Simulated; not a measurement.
# Ni6As6, r2SCAN: a self-consistent calculation at fixed positions

Program: an electronic-structure code (development build), plane waves with its own PAW datasets. The cell is a slab in vacuum. It was generated, and needn't be a real material.

## Input

Lengths are in Å, energies in eV and positions fractional. Keys for the starting density, mixing and convergence are left out.

```yaml
crystal:
  lattice:
    - [4.654685, 0.0, 0.0]
    - [0.282117, 6.656218, 0.0]
    - [0.0, 0.0, 20.60171783]
  atoms:
    - { symbol: Ni, position: [0.985795, 0.246314, 0.41468807] }
    - { symbol: Ni, position: [0.032432, 0.756787, 0.50604992] }
    - { symbol: Ni, position: [0.974693, 0.239119, 0.58682968] }
    - { symbol: Ni, position: [0.528441, 0.263389, 0.41765066] }
    - { symbol: Ni, position: [0.551755, 0.758484, 0.50272774] }
    - { symbol: Ni, position: [0.492552, 0.235947, 0.58741305] }
    - { symbol: As, position: [0.25966, 0.594965, 0.41787085] }
    - { symbol: As, position: [0.253551, 0.111024, 0.50178692] }
    - { symbol: As, position: [0.299079, 0.628342, 0.58677249] }
    - { symbol: As, position: [0.758042, 0.928907, 0.41258695] }
    - { symbol: As, position: [0.751433, 0.442058, 0.49724295] }
    - { symbol: As, position: [0.734341, 0.907618, 0.58416593] }
kpoints:
  mp_grid: { grid: [4, 3, 1], shift: [0.0, 0.0, 0.0] }
magnetization:
  spin_polarized: false
scf:
  occupations: { method: cold, width: 0.0183 }
  lower_state_search: "off"
hamiltonian:
  pseudopotentials: { kind: paw }
  xc: r2scan
efield:
  axis: 3
  dipole_correction: true
  amplitude: -0.266
basis:
  ecutwfc: 500
```

## Result

- Free energy: -64255.3237 eV per cell, -5354.6103 eV per atom (its zero depends on the PAW datasets)
- Energy extrapolated to zero smearing: -64255.3237 eV per cell
- Valence electrons: 198
- k-points at the start of the run: 7
- Spin: not polarised

Electrons near each atom are the smooth valence density's integral over a sphere (radii in Å: Ni 1.38, As 1.40). The spheres may overlap, only waves up to 11 Å⁻¹ are summed, and the values aren't ionic charges.

| Atom | Electrons |
|---|---|
| Ni 1 | 17.93 |
| Ni 2 | 18.30 |
| Ni 3 | 17.72 |
| Ni 4 | 18.00 |
| Ni 5 | 18.56 |
| Ni 6 | 17.81 |
| As 7 | 13.98 |
| As 8 | 14.28 |
| As 9 | 14.06 |
| As 10 | 14.03 |
| As 11 | 14.30 |
| As 12 | 14.27 |

Long-wave Fourier components of the smooth valence density, as its integral over the cell times exp(-iG·r), in electrons:

| h k l | d, Å | Re | Im |
|---|---|---|---|
| 0 0 1 | 20.602 | -178 | 1.71 |
| 0 0 2 | 10.301 | 125 | -2.66 |
| 0 0 3 | 6.867 | -56.5 | 2.52 |
| 0 1 0 | 6.656 | 3.95 | -16.3 |
| 0 1 1 | 6.334 | -5.48 | 13.4 |
| 0 1 -1 | 6.334 | -0.81 | 8.90 |
| 0 1 2 | 5.591 | 5.49 | -1.56 |
| 0 1 -2 | 5.591 | -3.40 | 6.76 |
| 0 0 4 | 5.150 | -5.03 | -1.59 |
| 0 1 3 | 4.779 | -4.64 | -15.2 |
| 0 1 -3 | 4.779 | 7.64 | -26.1 |
| 1 0 0 | 4.651 | -4.79 | 8.42 |
| 1 0 1 | 4.536 | 6.00 | -10.0 |
| 1 0 -1 | 4.536 | 2.29 | -4.69 |

This state isn't known to be the ground state.
